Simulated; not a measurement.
# As2Li6, r2SCAN: a self-consistent calculation at fixed positions

Program: an electronic-structure code (development build), plane waves with its own PAW datasets. The cell is strained, with displaced atoms. It was generated, and needn't be a real material.

## Input

Lengths are in Å, energies in eV and positions fractional. Keys for the starting density, mixing and convergence are left out.

```yaml
crystal:
  lattice:
    - [2.126941, 3.864736, 0.099798]
    - [-2.26395, 3.943839, 0.064811]
    - [0.062286, 0.169191, 7.955014]
  atoms:
    - { symbol: As, position: [0.414999, 0.260938, 0.237325] }
    - { symbol: As, position: [0.697522, 0.643193, 0.76998] }
    - { symbol: Li, position: [0.980224, 0.017699, 0.283139] }
    - { symbol: Li, position: [0.05293, 0.959104, 0.729317] }
    - { symbol: Li, position: [0.368209, 0.356428, 0.600046] }
    - { symbol: Li, position: [0.742984, 0.641372, 0.078592] }
    - { symbol: Li, position: [0.267764, 0.387738, 0.911615] }
    - { symbol: Li, position: [0.640086, 0.680213, 0.405338] }
kpoints:
  mp_grid: { grid: [5, 5, 3], shift: [0.0, 0.5, 0.5] }
magnetization:
  spin_polarized: false
scf:
  occupations: { method: fermi_dirac }
  lower_state_search: "off"
hamiltonian:
  pseudopotentials: { kind: paw }
  xc: r2scan
basis:
  ecutwfc: 500
```

## Result

- Free energy: -10965.4546 eV per cell, -1370.6818 eV per atom (its zero depends on the PAW datasets)
- Energy extrapolated to zero smearing: -10965.4546 eV per cell
- Valence electrons: 48
- k-points at the start of the run: 38
- Spin: not polarised

Electrons near each atom are the smooth valence density's integral over a sphere (radii in Å: As 1.40, Li 1.40). The spheres may overlap, only waves up to 11 Å⁻¹ are summed, and the values aren't ionic charges.

| Atom | Electrons |
|---|---|
| As 1 | 14.15 |
| As 2 | 14.17 |
| Li 3 | 2.94 |
| Li 4 | 2.79 |
| Li 5 | 2.59 |
| Li 6 | 2.72 |
| Li 7 | 2.75 |
| Li 8 | 2.62 |

Long-wave Fourier components of the smooth valence density, as the integral over the cell of the density times exp(-iG·r), in electrons:

| h k l | d, Å | Re | Im |
|---|---|---|---|
| 0 0 1 | 7.949 | 2.28 | 0.17 |
| 0 0 2 | 3.974 | -23.9 | 1.48 |
| 1 1 0 | 3.900 | -11.5 | 0.99 |
| 0 1 0 | 3.885 | -9.17 | -1.75 |
| 1 0 0 | 3.767 | -12.8 | 4.80 |
| 1 1 1 | 3.562 | 12.9 | -0.82 |
| 0 1 1 | 3.499 | -19.4 | -6.40 |
| 0 1 -1 | 3.482 | 14.9 | 6.86 |
| 1 0 1 | 3.451 | -11.4 | 6.62 |
| 1 1 -1 | 3.443 | -18.7 | 0.31 |
| 1 0 -1 | 3.359 | 11.3 | -4.78 |
| 1 1 2 | 2.845 | 8.63 | -1.18 |
| 0 1 2 | 2.787 | -2.53 | 1.27 |
| 1 0 2 | 2.783 | 4.21 | -2.51 |

This state isn't known to be the ground state.
